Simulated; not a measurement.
# Nd2Sb4Cu2, r2SCAN: a self-consistent calculation at fixed positions

Program: an electronic-structure code (development build), plane waves with its own PAW datasets. The cell is strained, with displaced atoms. It was generated, and needn't be a real material.

## Input

Lengths are in Å, energies in eV and positions fractional. Keys for the starting density, mixing and convergence are left out.

```yaml
crystal:
  lattice:
    - [4.38068, 0.005616, 0.022838]
    - [0.005616, 4.377918, 0.0032]
    - [0.0536, 0.007509, 10.222137]
  atoms:
    - { symbol: Nd, position: [0.268324, 0.252826, 0.230618], spin: 3.0 }
    - { symbol: Nd, position: [0.740065, 0.788644, 0.743564], spin: 3.0 }
    - { symbol: Sb, position: [0.232543, 0.214651, 0.642461] }
    - { symbol: Sb, position: [0.756742, 0.685384, 0.347078] }
    - { symbol: Sb, position: [0.738927, 0.197733, 0.48437] }
    - { symbol: Sb, position: [0.30281, 0.764653, 0.504005] }
    - { symbol: Cu, position: [0.755893, 0.233157, 0.020804], spin: 1.0 }
    - { symbol: Cu, position: [0.29274, 0.797922, 0.99315], spin: 1.0 }
kpoints:
  mp_grid: { grid: [4, 4, 2], shift: [0.0, 0.5, 0.5] }
magnetization:
  spin_polarized: true
scf:
  occupations: { method: fermi_dirac, width: 0.0209 }
hamiltonian:
  pseudopotentials: { kind: paw }
  xc: r2scan
basis:
  ecutwfc: 500
```

## Result

- Free energy: -53942.0892 eV per cell, -6742.7611 eV per atom (its zero depends on the PAW datasets)
- Energy extrapolated to zero smearing: -53942.0837 eV per cell
- Valence electrons: 126
- k-points at the start of the run: 16
- Spin: collinear
- Total spin moment of the cell: about 7.8 μB

Electrons near each atom are the smooth valence density's integral over a sphere (radii in Å: Nd 1.40, Sb 1.40, Cu 1.40). The spheres may overlap, only waves up to 11 Å⁻¹ are summed, and the values aren't ionic charges. The spin moments are the program's own, from other spheres that don't overlap.

| Atom | Electrons | Spin moment, μB |
|---|---|---|
| Nd 1 | 11.60 | 3.47 |
| Nd 2 | 11.63 | 3.48 |
| Sb 3 | 13.58 | 0.03 |
| Sb 4 | 13.55 | 0.02 |
| Sb 5 | 13.66 | 0.01 |
| Sb 6 | 13.70 | 0.02 |
| Cu 7 | 18.16 | 0.00 |
| Cu 8 | 18.14 | 0.00 |

Long-wave Fourier components of the smooth valence density, as the integral over the cell of the density times exp(-iG·r), in electrons:

| h k l | d, Å | Re | Im |
|---|---|---|---|
| 0 0 1 | 10.222 | -7.30 | -3.12 |
| 0 0 2 | 5.111 | 30.6 | -5.07 |
| 1 0 0 | 4.380 | -8.26 | 1.31 |
| 0 1 0 | 4.378 | 11.6 | -1.04 |
| 1 0 1 | 4.042 | 3.51 | -0.25 |
| 0 1 1 | 4.026 | -2.02 | 5.80 |
| 0 1 -1 | 4.022 | 7.72 | -9.05 |
| 1 0 -1 | 4.011 | -4.58 | -1.68 |
| 0 0 3 | 3.407 | 27.1 | -4.66 |
| 1 0 2 | 3.343 | -23.0 | -1.92 |
| 0 1 2 | 3.327 | -12.2 | -5.69 |
| 0 1 -2 | 3.322 | 30.7 | 4.88 |
| 1 0 -2 | 3.309 | 10.0 | -0.21 |
| 1 1 0 | 3.100 | 13.2 | -11.3 |

This state isn't known to be the ground state. An open f shell has many self-consistent states, and a run often ends in a higher one.
